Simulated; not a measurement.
# Ca2Cl2O4H4, PBE: a self-consistent calculation at fixed positions

Program: an electronic-structure code (development build), plane waves with its own PAW datasets. The cell is a known structure type with other elements put in, at an estimated volume. It was generated, and needn't be a real material.

## Input

Lengths are in Å, energies in eV and positions fractional. Keys for the starting density, mixing and convergence are left out.

```yaml
crystal:
  lattice:
    - [6.017087, 0.0, 0.0]
    - [0.0, 3.671118, 0.0]
    - [-2.417305, 0.0, 6.10636]
  atoms:
    - { symbol: Ca, position: [0.30409, 0.25, 0.12763] }
    - { symbol: Ca, position: [0.69591, 0.75, 0.87237] }
    - { symbol: Cl, position: [0.2457, 0.75, 0.4375] }
    - { symbol: Cl, position: [0.7543, 0.25, 0.5625] }
    - { symbol: O, position: [0.0993, 0.75, 0.9175] }
    - { symbol: O, position: [0.9007, 0.25, 0.0825] }
    - { symbol: H, position: [0.1155, 0.75, 0.7776] }
    - { symbol: H, position: [0.8845, 0.25, 0.2224] }
    - { symbol: O, position: [0.5663, 0.75, 0.1619] }
    - { symbol: O, position: [0.4337, 0.25, 0.8381] }
    - { symbol: H, position: [0.6971, 0.75, 0.3004] }
    - { symbol: H, position: [0.3029, 0.25, 0.6996] }
kpoints:
  mp_grid: { grid: [3, 5, 3], shift: [0.0, 0.0, 0.5] }
magnetization:
  spin_polarized: false
scf:
  occupations: { method: cold, width: 0.0516 }
  lower_state_search: "off"
hamiltonian:
  pseudopotentials: { kind: paw }
  xc: pbe
basis:
  ecutwfc: 420
```

## Result

- Free energy: -8132.6720 eV per cell, -677.7227 eV per atom (its zero depends on the PAW datasets)
- Energy extrapolated to zero smearing: -8132.6711 eV per cell
- Valence electrons: 62
- k-points at the start of the run: 15
- Spin: not polarised

Electrons near each atom are the smooth valence density's integral over a sphere (radii in Å: Ca 1.40, Cl 1.28, O 0.95, H 0.66). The spheres may overlap, only waves up to 11 Å⁻¹ are summed, and the values aren't ionic charges.

| Atom | Electrons |
|---|---|
| Ca 1 | 8.64 |
| Ca 2 | 8.64 |
| Cl 3 | 6.16 |
| Cl 4 | 6.16 |
| O 5 | 5.78 |
| O 6 | 5.78 |
| H 7 | 1.08 |
| H 8 | 1.08 |
| O 9 | 5.79 |
| O 10 | 5.79 |
| H 11 | 1.08 |
| H 12 | 1.08 |

Long-wave Fourier components of the smooth valence density, as its integral over the cell times exp(-iG·r), in electrons:

| h k l | d, Å | Re | Im |
|---|---|---|---|
| 0 0 1 | 6.106 | 16.2 | 0.00 |
| 1 0 0 | 5.595 | -5.60 | 0.00 |
| 1 0 -1 | 5.183 | 4.50 | 0.00 |
| 1 0 1 | 3.529 | -4.61 | 0.00 |
| 1 0 -2 | 3.225 | 5.56 | 0.00 |
| 0 1 1 | 3.146 | -2.28 | 0.00 |
| 0 1 -1 | 3.146 | 2.28 | 0.00 |
| 1 1 0 | 3.069 | -2.28 | 0.00 |
| 1 -1 0 | 3.069 | 2.28 | 0.00 |
| 0 0 2 | 3.053 | 3.49 | 0.00 |
| 1 1 -1 | 2.996 | -1.84 | 0.00 |
| 1 -1 -1 | 2.996 | 1.84 | 0.00 |
| 2 0 -1 | 2.994 | 2.38 | 0.00 |
| 2 0 0 | 2.797 | -6.71 | 0.00 |

This state isn't known to be the ground state.
